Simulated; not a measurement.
# Ag2Ge2Ca, a composed functional: a self-consistent calculation at fixed positions

Program: an electronic-structure code (development build), plane waves with its own PAW datasets. The cell is disordered. It was generated, and needn't be a real material.

## Input

Lengths are in Å, energies in eV and positions fractional. Keys for the starting density, mixing and convergence are left out.

```yaml
crystal:
  lattice:
    - [5.374091, -0.687629, -0.591012]
    - [0.051427, 5.288395, -0.123086]
    - [-0.841886, 0.005843, 4.142713]
  atoms:
    - { symbol: Ag, position: [0.573616, 0.322957, 0.802316] }
    - { symbol: Ag, position: [0.209075, 0.725885, 0.726898] }
    - { symbol: Ge, position: [0.041141, 0.222498, 0.641014] }
    - { symbol: Ge, position: [0.317091, 0.102681, 0.208226] }
    - { symbol: Ca, position: [0.793226, 0.848533, 0.098452] }
kpoints:
  mp_grid: { grid: [4, 4, 5], shift: [0.0, 0.0, 0.5] }
magnetization:
  spin_polarized: false
scf:
  occupations: { method: fermi_dirac }
  lower_state_search: "off"
hamiltonian:
  pseudopotentials: { kind: paw }
  xc: { exchange: b88, correlation: vwn5 }
basis:
  ecutwfc: 420
```

## Result

- Free energy: -25850.4780 eV per cell, -5170.0956 eV per atom (its zero depends on the PAW datasets)
- Energy extrapolated to zero smearing: -25850.4321 eV per cell
- Valence electrons: 76
- k-points at the start of the run: 42
- Spin: not polarised

Electrons near each atom are the smooth valence density's integral over a sphere (radii in Å: Ag 1.40, Ge 1.40, Ca 1.40). The spheres may overlap, only waves up to 11 Å⁻¹ are summed, and the values aren't ionic charges.

| Atom | Electrons |
|---|---|
| Ag 1 | 18.14 |
| Ag 2 | 18.11 |
| Ge 3 | 12.93 |
| Ge 4 | 12.98 |
| Ca 5 | 8.50 |

Long-wave Fourier components of the smooth valence density, as its integral over the cell times exp(-iG·r), in electrons:

| h k l | d, Å | Re | Im |
|---|---|---|---|
| 0 1 0 | 5.246 | 6.61 | -11.4 |
| 1 0 0 | 5.152 | -1.60 | -15.2 |
| 0 0 1 | 4.021 | 4.13 | 22.8 |
| 1 -1 0 | 3.934 | -1.43 | -14.8 |
| 1 0 -1 | 3.784 | -15.1 | 5.72 |
| 1 1 0 | 3.462 | 9.99 | 3.33 |
| 0 1 -1 | 3.290 | -0.69 | 19.2 |
| 1 -1 -1 | 3.123 | 5.72 | 4.31 |
| 0 1 1 | 3.101 | 4.91 | -12.8 |
| 1 1 -1 | 3.018 | 3.75 | -20.5 |
| 1 0 1 | 2.782 | -6.46 | 9.48 |
| 0 2 0 | 2.623 | -25.2 | -1.26 |
| 1 -1 1 | 2.579 | 1.79 | -22.1 |
| 2 0 0 | 2.576 | -5.27 | -9.66 |

This state isn't known to be the ground state.
